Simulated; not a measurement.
# Hf5HO6, PBE: a self-consistent calculation at fixed positions

Program: an electronic-structure code (development build), plane waves with its own PAW datasets. The cell is a known structure type with other elements put in, at an estimated volume. It was generated, and needn't be a real material.

## Input

Lengths are in Å, energies in eV and positions fractional. Keys for the starting density, mixing and convergence are left out.

```yaml
crystal:
  lattice:
    - [2.748421, 4.219203, 0.0]
    - [2.748421, -4.219203, 0.0]
    - [1.942967, 0.0, -5.058956]
  atoms:
    - { symbol: Hf, position: [0.6667, 0.3333, 0.0] }
    - { symbol: Hf, position: [0.3333, 0.6667, 0.0] }
    - { symbol: Hf, position: [0.8263, 0.1737, 0.5] }
    - { symbol: Hf, position: [0.1737, 0.8263, 0.5] }
    - { symbol: Hf, position: [0.5, 0.5, 0.5] }
    - { symbol: H, position: [0.0, 0.0, 0.0] }
    - { symbol: O, position: [0.6552, 0.9306, 0.2129] }
    - { symbol: O, position: [0.0694, 0.3448, 0.7871] }
    - { symbol: O, position: [0.3448, 0.0694, 0.7871] }
    - { symbol: O, position: [0.9306, 0.6552, 0.2129] }
    - { symbol: O, position: [0.7974, 0.7974, 0.7994] }
    - { symbol: O, position: [0.2026, 0.2026, 0.2006] }
kpoints:
  mp_grid: { grid: [4, 4, 4], shift: [0.5, 0.5, 0.5] }
magnetization:
  spin_polarized: false
scf:
  occupations: { method: cold, width: 0.0789 }
  lower_state_search: "off"
hamiltonian:
  pseudopotentials: { kind: paw }
  xc: pbe
basis:
  ecutwfc: 420
```

## Result

- Free energy: -82032.5417 eV per cell, -6836.0451 eV per atom (its zero depends on the PAW datasets)
- Energy extrapolated to zero smearing: -82032.5399 eV per cell
- Valence electrons: 167
- k-points at the start of the run: 20
- Spin: not polarised

Electrons near each atom are the smooth valence density's integral over a sphere (radii in Å: Hf 1.40, H 0.66, O 0.95). The spheres may overlap, only waves up to 11 Å⁻¹ are summed, and the values aren't ionic charges.

| Atom | Electrons |
|---|---|
| Hf 1 | 24.67 |
| Hf 2 | 24.67 |
| Hf 3 | 24.55 |
| Hf 4 | 24.55 |
| Hf 5 | 24.72 |
| H 6 | 0.46 |
| O 7 | 5.79 |
| O 8 | 5.79 |
| O 9 | 5.79 |
| O 10 | 5.79 |
| O 11 | 5.80 |
| O 12 | 5.80 |

Long-wave Fourier components of the smooth valence density, as its integral over the cell times exp(-iG·r), in electrons:

| h k l | d, Å | Re | Im |
|---|---|---|---|
| 0 0 1 | 5.059 | -13.2 | 0.00 |
| 0 1 0 | 4.384 | -15.4 | 0.00 |
| 1 0 0 | 4.384 | -15.4 | 0.00 |
| 1 -1 0 | 4.219 | -16.1 | 0.00 |
| 0 1 1 | 3.969 | -13.1 | 0.00 |
| 1 0 1 | 3.969 | -13.1 | 0.00 |
| 1 -1 1 | 3.240 | -12.7 | 0.00 |
| 1 -1 -1 | 3.240 | -12.7 | 0.00 |
| 0 1 -1 | 2.902 | -16.2 | 0.00 |
| 1 0 -1 | 2.902 | -16.2 | 0.00 |
| 1 1 1 | 2.714 | -17.2 | 0.00 |
| 1 1 0 | 2.566 | 58.3 | 0.00 |
| 0 1 2 | 2.556 | -20.4 | 0.00 |
| 1 0 2 | 2.556 | -20.4 | 0.00 |

This state isn't known to be the ground state.
